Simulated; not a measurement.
# CClH3, RPBE: a self-consistent calculation at fixed positions

Program: an electronic-structure code (development build), plane waves with its own PAW datasets. The system is an isolated atom, molecule or cluster in a periodic box.

## Input

Lengths are in Å, energies in eV and positions fractional. Keys for the starting density, mixing and convergence are left out.

```yaml
crystal:
  lattice:
    - [11.87907, 0.0, 0.0]
    - [0.0, 11.485082, 0.0]
    - [0.0, 0.0, 12.085692]
  atoms:
    - { symbol: C, position: [0.486118941, 0.483329732, 0.480604924] }
    - { symbol: Cl, position: [0.585192788, 0.489251374, 0.592284509] }
    - { symbol: H, position: [0.414807212, 0.429036898, 0.49942845] }
    - { symbol: H, position: [0.527127621, 0.454086572, 0.407715491] }
    - { symbol: H, position: [0.459945128, 0.570963102, 0.466483263] }
kpoints:
  mp_grid: { grid: [1, 1, 1], shift: [0.0, 0.0, 0.0] }
magnetization:
  spin_polarized: false
scf:
  occupations: { method: gaussian, width: 0.0447 }
  lower_state_search: "off"
hamiltonian:
  pseudopotentials: { kind: paw }
  xc: rpbe
basis:
  ecutwfc: 420
```

## Result

- Free energy: -1384.8254 eV per cell, -276.9651 eV per atom (its zero depends on the PAW datasets)
- Energy extrapolated to zero smearing: -1384.8254 eV per cell
- Valence electrons: 14
- k-points at the start of the run: 1
- Spin: not polarised

Electrons near each atom are the smooth valence density's integral over a sphere (radii in Å: C 1.06, Cl 1.28, H 0.66). The spheres may overlap, only waves up to 11 Å⁻¹ are summed, and the values aren't ionic charges.

| Atom | Electrons |
|---|---|
| C 1 | 4.54 |
| Cl 2 | 6.33 |
| H 3 | 0.90 |
| H 4 | 0.92 |
| H 5 | 0.91 |

Long-wave Fourier components of the smooth valence density, as its integral over the cell times exp(-iG·r), in electrons:

| h k l | d, Å | Re | Im |
|---|---|---|---|
| 0 0 1 | 12.086 | -12.1 | 2.59 |
| 1 0 0 | 11.879 | -12.3 | 2.61 |
| 0 1 0 | 11.485 | -13.1 | -1.12 |
| 1 0 1 | 8.472 | 8.91 | -3.91 |
| 1 0 -1 | 8.472 | 12.6 | 0.04 |
| 0 1 1 | 8.325 | 11.6 | -1.49 |
| 0 1 -1 | 8.325 | 11.3 | 3.43 |
| 1 1 0 | 8.257 | 11.7 | -1.53 |
| 1 -1 0 | 8.257 | 11.4 | -3.48 |
| 1 1 1 | 6.818 | -8.55 | 2.99 |
| 1 1 -1 | 6.818 | -11.8 | -0.95 |
| 1 -1 1 | 6.818 | -8.19 | 4.51 |
| 1 -1 -1 | 6.818 | -11.8 | 0.92 |
| 0 0 2 | 6.043 | 7.75 | -3.50 |

This state isn't known to be the ground state.
